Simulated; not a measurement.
# CuCrS2, PBEsol: a self-consistent calculation at fixed positions

Program: an electronic-structure code (development build), plane waves with its own PAW datasets. The cell is strained, with displaced atoms. It was generated, and needn't be a real material.

## Input

Lengths are in Å, energies in eV and positions fractional. Keys for the starting density, mixing and convergence are left out.

```yaml
crystal:
  lattice:
    - [3.515066, -0.072057, 0.016005]
    - [-1.819936, 3.070302, -0.041268]
    - [0.070255, -2.091613, 6.261538]
  atoms:
    - { symbol: Cu, position: [0.156111, 0.275274, 0.457874], spin: 1, spin_axis: [1.0, 0.0, 0.0] }
    - { symbol: Cr, position: [0.964721, 0.943818, 0.997186], spin: 3, spin_axis: [1.0, 0.0, 0.0] }
    - { symbol: S, position: [0.361272, 0.590694, 0.796452] }
    - { symbol: S, position: [0.714022, 0.434232, 0.204618] }
kpoints:
  mp_grid: { grid: [6, 6, 3], shift: [0.5, 0.5, 0.5] }
magnetization:
  noncollinear: true
  spin_orbit: false
  spin_spiral: { q: [0.0, 0.0, 0.0] }
scf:
  occupations: { method: fermi_dirac }
hamiltonian:
  pseudopotentials: { kind: paw }
  xc: pbesol
basis:
  ecutwfc: 420
```

## Result

- Free energy: -11708.9010 eV per cell, -2927.2253 eV per atom (its zero depends on the PAW datasets)
- Energy extrapolated to zero smearing: -11708.8881 eV per cell
- Valence electrons: 45
- k-points at the start of the run: 54
- Spin: spinor wavefunctions

Electrons near each atom are the smooth valence density's integral over a sphere (radii in Å: Cu 1.40, Cr 1.40, S 1.32). The spheres may overlap, only waves up to 11 Å⁻¹ are summed, and the values aren't ionic charges. The spin moments are the program's own, under a smooth weight round each atom that overlaps its neighbours', so an atom can show some of a neighbour's spin and they needn't add up to the total. Each is in the spiral's frame at its atom.

| Atom | Electrons | Spin moment (x, y, z), μB |
|---|---|---|
| Cu 1 | 18.51 | 0.03, 0.00, 0.00 |
| Cr 2 | 13.71 | 2.50, 0.00, 0.00 |
| S 3 | 5.66 | 0.10, 0.00, 0.00 |
| S 4 | 5.46 | 0.07, 0.00, 0.00 |

Long-wave Fourier components of the smooth valence density, as the integral over the cell of the density times exp(-iG·r), in electrons:

| h k l | d, Å | Re | Im |
|---|---|---|---|
| 0 0 1 | 6.238 | -1.73 | -4.38 |
| 0 0 2 | 3.119 | 17.7 | 7.82 |
| 1 -1 0 | 3.044 | 20.0 | 8.75 |
| 0 1 -1 | 3.003 | 15.9 | 16.3 |
| 1 -1 1 | 2.955 | -3.29 | -12.5 |
| 1 0 0 | 2.948 | 14.8 | -9.41 |
| 0 1 0 | 2.866 | 2.02 | -10.5 |
| 1 0 -1 | 2.848 | -0.23 | 16.4 |
| 0 1 -2 | 2.570 | 3.19 | -8.03 |
| 1 -1 -1 | 2.559 | -0.10 | -8.03 |
| 1 0 1 | 2.514 | 0.43 | 10.1 |
| 1 -1 2 | 2.407 | 9.98 | 11.9 |
| 1 0 -2 | 2.339 | 8.05 | -11.1 |
| 0 1 1 | 2.331 | 3.78 | 15.6 |

This state isn't known to be the ground state.
